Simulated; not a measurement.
# Os2As4, PBE: a self-consistent calculation at fixed positions

Program: an electronic-structure code (development build), plane waves with its own PAW datasets. The cell is a known structure type with other elements put in, then strained and with its atoms displaced. It was generated, and needn't be a real material.

## Input

Lengths are in Å, energies in eV and positions fractional. Keys for the starting density, mixing and convergence are left out.

```yaml
crystal:
  lattice:
    - [5.459311, -0.000765, -0.050972]
    - [-0.000864, 6.129206, 0.081464]
    - [-0.027712, 0.039225, 2.955746]
  atoms:
    - { symbol: Os, position: [0.979017, 0.939546, 0.089343] }
    - { symbol: Os, position: [0.523832, 0.513638, 0.582368] }
    - { symbol: As, position: [0.221714, 0.373235, 0.981624] }
    - { symbol: As, position: [0.818688, 0.607104, 0.988237] }
    - { symbol: As, position: [0.665534, 0.156164, 0.532418] }
    - { symbol: As, position: [0.344754, 0.878274, 0.465306] }
kpoints:
  mp_grid: { grid: [4, 3, 6], shift: [0.0, 0.0, 0.5] }
magnetization:
  spin_polarized: false
scf:
  occupations: { method: fermi_dirac }
  lower_state_search: "off"
hamiltonian:
  pseudopotentials: { kind: paw }
  xc: pbe
basis:
  ecutwfc: 420
```

## Result

- Free energy: -42190.7033 eV per cell, -7031.7839 eV per atom (its zero depends on the PAW datasets)
- Energy extrapolated to zero smearing: -42190.6867 eV per cell
- Valence electrons: 92
- k-points at the start of the run: 36
- Spin: not polarised

Electrons near each atom are the smooth valence density's integral over a sphere (radii in Å: Os 1.40, As 1.40). The spheres may overlap, only waves up to 11 Å⁻¹ are summed, and the values aren't ionic charges.

| Atom | Electrons |
|---|---|
| Os 1 | 15.12 |
| Os 2 | 15.82 |
| As 3 | 14.43 |
| As 4 | 15.15 |
| As 5 | 14.39 |
| As 6 | 14.45 |

Long-wave Fourier components of the smooth valence density, as the integral over the cell of the density times exp(-iG·r), in electrons:

| h k l | d, Å | Re | Im |
|---|---|---|---|
| 0 1 0 | 6.128 | -3.65 | 3.28 |
| 1 0 0 | 5.459 | -6.06 | 3.20 |
| 1 1 0 | 4.076 | 8.24 | 3.32 |
| 1 -1 0 | 4.076 | 9.28 | -7.23 |
| 0 2 0 | 3.064 | 14.4 | 5.83 |
| 0 0 1 | 2.955 | 0.15 | 1.47 |
| 2 0 0 | 2.729 | -7.25 | 4.02 |
| 0 1 1 | 2.689 | -7.42 | -7.36 |
| 1 2 0 | 2.672 | 31.9 | 4.45 |
| 1 -2 0 | 2.672 | -31.4 | -3.15 |
| 0 1 -1 | 2.634 | -16.4 | 11.9 |
| 1 0 -1 | 2.619 | 31.1 | 6.30 |
| 1 0 1 | 2.578 | 25.0 | -8.41 |
| 2 1 0 | 2.493 | -13.8 | 9.27 |

This state isn't known to be the ground state.
